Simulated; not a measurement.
# Ba2Re2P2Cl2, PBEsol with spin-orbit coupling: a self-consistent calculation at fixed positions

Program: an electronic-structure code (development build), plane waves with its own PAW datasets. The cell is a known structure type with other elements put in, at an estimated volume. It was generated, and needn't be a real material.

## Input

Lengths are in Å, energies in eV and positions fractional. Keys for the starting density, mixing and convergence are left out.

```yaml
crystal:
  lattice:
    - [4.46456, 0.0, 0.0]
    - [0.0, 4.46456, 0.0]
    - [0.0, 0.0, 10.15876]
  atoms:
    - { symbol: Ba, position: [0.25, 0.25, 0.33177] }
    - { symbol: Ba, position: [0.75, 0.75, 0.66823] }
    - { symbol: Re, position: [0.25, 0.75, 0.0], spin: 2, spin_axis: [0.0, 0.0, 1.0] }
    - { symbol: Re, position: [0.75, 0.25, 0.0], spin: 2, spin_axis: [0.0, 0.0, 1.0] }
    - { symbol: P, position: [0.75, 0.75, 0.1491] }
    - { symbol: P, position: [0.25, 0.25, 0.8509] }
    - { symbol: Cl, position: [0.25, 0.75, 0.5] }
    - { symbol: Cl, position: [0.75, 0.25, 0.5] }
kpoints:
  mp_grid: { grid: [4, 4, 2], shift: [0.0, 0.0, 0.0] }
magnetization:
  noncollinear: true
  spin_orbit: true
scf:
  occupations: { method: fermi_dirac }
hamiltonian:
  pseudopotentials: { kind: paw_fr }
  xc: pbesol
basis:
  ecutwfc: 420
```

## Result

- Free energy: -36868.6418 eV per cell, -4608.5802 eV per atom (its zero depends on the PAW datasets)
- Energy extrapolated to zero smearing: -36868.5620 eV per cell
- Valence electrons: 74
- k-points at the start of the run: 12
- Spin: spinor wavefunctions, with every site's spin moment under 0.01 μB

Electrons near each atom are the smooth valence density's integral over a sphere (radii in Å: Ba 1.40, Re 1.40, P 1.39, Cl 1.28). The spheres may overlap, only waves up to 11 Å⁻¹ are summed, and the values aren't ionic charges.

| Atom | Electrons |
|---|---|
| Ba 1 | 7.43 |
| Ba 2 | 7.43 |
| Re 3 | 13.21 |
| Re 4 | 13.21 |
| P 5 | 4.35 |
| P 6 | 4.35 |
| Cl 7 | 6.37 |
| Cl 8 | 6.37 |

Long-wave Fourier components of the smooth valence density, as its integral over the cell times exp(-iG·r), in electrons:

| h k l | d, Å | Re | Im |
|---|---|---|---|
| 0 0 1 | 10.159 | 11.9 | 0.00 |
| 0 0 2 | 5.079 | 26.1 | 0.00 |
| 0 1 1 | 4.087 | -4.64 | 0.00 |
| 0 1 -1 | 4.087 | 4.64 | 0.00 |
| 1 0 1 | 4.087 | -4.64 | 0.00 |
| 1 0 -1 | 4.087 | 4.64 | 0.00 |
| 0 0 3 | 3.386 | 14.1 | 0.00 |
| 0 1 2 | 3.353 | 11.1 | 0.00 |
| 0 1 -2 | 3.353 | -11.1 | 0.00 |
| 1 0 2 | 3.353 | 11.1 | 0.00 |
| 1 0 -2 | 3.353 | -11.1 | 0.00 |
| 1 1 0 | 3.157 | 13.3 | 0.00 |
| 1 -1 0 | 3.157 | -13.3 | 0.00 |
| 1 1 1 | 3.015 | 10.6 | 0.00 |

This state isn't known to be the ground state.
